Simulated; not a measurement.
# O2H4Ba4Mn4, PBE +U: a self-consistent calculation at fixed positions

Program: an electronic-structure code (development build), plane waves with its own PAW datasets. The cell is a known structure type with other elements put in, at an estimated volume. It was generated, and needn't be a real material.

## Input

Lengths are in Å, energies in eV and positions fractional. Keys for the starting density, mixing and convergence are left out.

```yaml
crystal:
  lattice:
    - [4.3165351, 0.0, 0.0]
    - [-2.15826806, 3.73822927, 0.0]
    - [0.0, 0.0, 18.36589433]
  atoms:
    - { symbol: O, position: [0.3333, 0.6667, 0.75], spin: 0.0 }
    - { symbol: O, position: [0.6666, 0.3333, 0.25], spin: 0.0 }
    - { symbol: H, position: [0.3333, 0.6667, 0.3873], spin: 0.0 }
    - { symbol: H, position: [0.6666, 0.3333, 0.8873], spin: 0.0 }
    - { symbol: H, position: [0.3333, 0.6667, 0.1127], spin: 0.0 }
    - { symbol: H, position: [0.6667, 0.3334, 0.6127], spin: 0.0 }
    - { symbol: Ba, position: [0.0, 0.0, 0.25], spin: 0.0 }
    - { symbol: Ba, position: [0.0, 0.0, 0.75], spin: 0.0 }
    - { symbol: Ba, position: [0.0, 0.0, 0.0], spin: 0.0 }
    - { symbol: Ba, position: [0.0, 0.0, 0.5], spin: 0.0 }
    - { symbol: Mn, position: [0.3333, 0.6667, 0.6495], spin: 4.5 }
    - { symbol: Mn, position: [0.6666, 0.3333, 0.1495], spin: 4.5 }
    - { symbol: Mn, position: [0.3333, 0.6667, 0.8505], spin: 4.5 }
    - { symbol: Mn, position: [0.6667, 0.3334, 0.3505], spin: 4.5 }
kpoints:
  mp_grid: { grid: [5, 5, 1], shift: [0.0, 0.0, 0.5] }
magnetization:
  spin_polarized: true
scf:
  occupations: { method: fermi_dirac }
hamiltonian:
  pseudopotentials: { kind: paw }
  xc: pbe
  hubbard:
    projectors: atomic
    sites:
      - { species: Mn, l: d, u_eff: 3.24 }
      - { species: O, l: p, u_eff: 6.64 }
total_charge: -1
basis:
  ecutwfc: 420
```

## Result

- Free energy: -40571.6071 eV per cell, -2897.9719 eV per atom (its zero depends on the PAW datasets)
- Energy extrapolated to zero smearing: -40571.4752 eV per cell
- Valence electrons: 117
- k-points at the start of the run: 13
- Spin: collinear
- Total spin moment of the cell: about 17.4 μB

Electrons near each atom are the smooth valence density's integral over a sphere (radii in Å: O 0.95, H 0.66, Ba 1.40, Mn 1.40). The spheres may overlap, only waves up to 11 Å⁻¹ are summed, and the values aren't ionic charges. The spin moments are the program's own, from other spheres that don't overlap.

| Atom | Electrons | Spin moment, μB |
|---|---|---|
| O 1 | 5.95 | 0.06 |
| O 2 | 5.95 | 0.06 |
| H 3 | 0.53 | -0.02 |
| H 4 | 0.53 | -0.02 |
| H 5 | 0.53 | -0.02 |
| H 6 | 0.53 | -0.02 |
| Ba 7 | 7.58 | -0.03 |
| Ba 8 | 7.58 | -0.03 |
| Ba 9 | 7.39 | -0.05 |
| Ba 10 | 7.39 | -0.05 |
| Mn 11 | 14.31 | 3.52 |
| Mn 12 | 14.31 | 3.52 |
| Mn 13 | 14.31 | 3.52 |
| Mn 14 | 14.31 | 3.52 |

Long-wave Fourier components of the smooth valence density, as its integral over the cell times exp(-iG·r), in electrons:

| h k l | d, Å | Re | Im |
|---|---|---|---|
| 0 0 2 | 9.183 | -28.3 | 0.00 |
| 0 0 4 | 4.591 | -9.76 | 0.00 |
| 1 -1 0 | 3.738 | -10.5 | -0.01 |
| 0 1 0 | 3.738 | -10.5 | 0.00 |
| 1 0 0 | 3.738 | -10.5 | -0.01 |
| 1 -1 1 | 3.663 | -39.0 | -0.01 |
| 1 -1 -1 | 3.663 | 39.0 | 0.01 |
| 0 1 1 | 3.663 | -39.0 | 0.00 |
| 0 1 -1 | 3.663 | 39.0 | -0.01 |
| 1 0 1 | 3.663 | 39.0 | 0.01 |
| 1 0 -1 | 3.663 | -39.0 | -0.01 |
| 1 -1 2 | 3.462 | 11.2 | 0.00 |
| 1 -1 -2 | 3.462 | 11.2 | 0.00 |
| 0 1 2 | 3.462 | 11.2 | -0.01 |

This state isn't known to be the ground state.
